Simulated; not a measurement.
# Fe4Ge4Er4, a composed functional: a self-consistent calculation at fixed positions

Program: an electronic-structure code (development build), plane waves with its own PAW datasets. The cell is disordered. It was generated, and needn't be a real material.

## Input

Lengths are in Å, energies in eV and positions fractional. Keys for the starting density, mixing and convergence are left out.

```yaml
crystal:
  lattice:
    - [5.53696, 0.398389, 0.160318]
    - [0.972081, 6.236371, 0.710185]
    - [-0.014403, -0.033059, 7.150139]
  atoms:
    - { symbol: Fe, position: [0.07803, 0.008454, 0.970479] }
    - { symbol: Fe, position: [0.484525, 0.793767, 0.402772] }
    - { symbol: Fe, position: [0.395253, 0.178931, 0.10966] }
    - { symbol: Fe, position: [0.251103, 0.523891, 0.307585] }
    - { symbol: Ge, position: [0.043272, 0.158394, 0.300343] }
    - { symbol: Ge, position: [0.835714, 0.481433, 0.412107] }
    - { symbol: Ge, position: [0.019871, 0.254122, 0.681988] }
    - { symbol: Ge, position: [0.773799, 0.950985, 0.198745] }
    - { symbol: Er, position: [0.947862, 0.838046, 0.554379] }
    - { symbol: Er, position: [0.571902, 0.806589, 0.896364] }
    - { symbol: Er, position: [0.133244, 0.55268, 0.91891] }
    - { symbol: Er, position: [0.516991, 0.269254, 0.629742] }
kpoints:
  mp_grid: { grid: [4, 3, 3], shift: [0.5, 0.0, 0.0] }
magnetization:
  spin_polarized: false
scf:
  occupations: { method: fermi_dirac }
  lower_state_search: standard
hamiltonian:
  pseudopotentials: { kind: paw }
  xc: { exchange: r2scan, correlation: pbesol }
basis:
  ecutwfc: 500
```

## Result

- Free energy: -83615.7179 eV per cell, -6967.9765 eV per atom (its zero depends on the PAW datasets)
- Energy extrapolated to zero smearing: -83614.8569 eV per cell
- Valence electrons: 208
- k-points at the start of the run: 18
- Spin: not polarised

Electrons near each atom are the smooth valence density's integral over a sphere (radii in Å: Fe 1.40, Ge 1.40, Er 1.40). The spheres may overlap, only waves up to 11 Å⁻¹ are summed, and the values aren't ionic charges.

| Atom | Electrons |
|---|---|
| Fe 1 | 15.65 |
| Fe 2 | 15.50 |
| Fe 3 | 15.69 |
| Fe 4 | 15.48 |
| Ge 5 | 13.30 |
| Ge 6 | 13.33 |
| Ge 7 | 13.23 |
| Ge 8 | 13.40 |
| Er 9 | 20.20 |
| Er 10 | 20.06 |
| Er 11 | 20.12 |
| Er 12 | 20.03 |

Long-wave Fourier components of the smooth valence density, as its integral over the cell times exp(-iG·r), in electrons:

| h k l | d, Å | Re | Im |
|---|---|---|---|
| 0 0 1 | 7.109 | -6.81 | -5.69 |
| 0 1 0 | 6.154 | 12.9 | 3.31 |
| 1 0 0 | 5.410 | 13.9 | -11.1 |
| 0 1 1 | 4.912 | 15.1 | 0.21 |
| 1 1 0 | 4.609 | -17.6 | 16.3 |
| 0 1 -1 | 4.431 | 13.6 | 8.64 |
| 1 0 1 | 4.310 | -8.73 | -20.9 |
| 1 0 -1 | 4.300 | 0.52 | -23.0 |
| 1 1 1 | 4.016 | -18.8 | 3.15 |
| 1 1 -1 | 3.734 | -12.0 | -0.25 |
| 1 -1 0 | 3.674 | 15.3 | 23.1 |
| 0 0 2 | 3.555 | 14.1 | 16.6 |
| 1 -1 -1 | 3.347 | -15.6 | 18.9 |
| 0 1 2 | 3.226 | -41.1 | 0.72 |

This state isn't known to be the ground state.
